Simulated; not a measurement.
# Cl, PBE: a self-consistent calculation at fixed positions

Program: an electronic-structure code (development build), plane waves with its own PAW datasets. The system is an isolated atom, molecule or cluster in a periodic box.

## Input

Lengths are in Å, energies in eV and positions fractional. Keys for the starting density, mixing and convergence are left out.

```yaml
crystal:
  lattice:
    - [7.833525, 0.0, 0.0]
    - [0.0, 6.747342, 0.0]
    - [0.0, 0.0, 6.246467]
  atoms:
    - { symbol: Cl, position: [0.969037, 0.643611, 0.546639] }
kpoints:
  mp_grid: { grid: [1, 1, 1], shift: [0.0, 0.0, 0.0] }
magnetization:
  spin_polarized: false
scf:
  occupations: { method: fermi_dirac }
  lower_state_search: "off"
hamiltonian:
  pseudopotentials: { kind: paw }
  xc: pbe
basis:
  ecutwfc: 420
```

## Result

- Free energy: -1077.9411 eV per cell, -1077.9411 eV per atom (its zero depends on the PAW datasets)
- Energy extrapolated to zero smearing: -1077.8060 eV per cell
- Valence electrons: 7
- k-points at the start of the run: 1
- Spin: not polarised

Electrons near each atom are the smooth valence density's integral over a sphere (radii in Å: Cl 1.28). The spheres may overlap, only waves up to 11 Å⁻¹ are summed, and the values aren't ionic charges.

| Atom | Electrons |
|---|---|
| Cl 1 | 5.82 |

Long-wave Fourier components of the smooth valence density, as its integral over the cell times exp(-iG·r), in electrons:

| h k l | d, Å | Re | Im |
|---|---|---|---|
| 1 0 0 | 7.833 | 6.15 | 1.21 |
| 0 1 0 | 6.747 | -3.74 | 4.74 |
| 0 0 1 | 6.247 | -5.64 | 1.70 |
| 1 1 0 | 5.112 | -4.12 | 3.52 |
| 1 -1 0 | 5.112 | -2.47 | -4.82 |
| 1 0 1 | 4.884 | -5.27 | 0.52 |
| 1 0 -1 | 4.884 | -4.68 | -2.48 |
| 0 1 1 | 4.584 | 1.87 | -4.74 |
| 0 1 -1 | 4.584 | 4.18 | -2.92 |
| 1 1 1 | 3.956 | 2.47 | -3.86 |
| 1 1 -1 | 3.956 | 4.20 | -1.85 |
| 1 -1 1 | 3.956 | 3.18 | 3.30 |
| 1 -1 -1 | 3.956 | 0.82 | 4.51 |
| 2 0 0 | 3.917 | 4.20 | 1.72 |

This state isn't known to be the ground state.
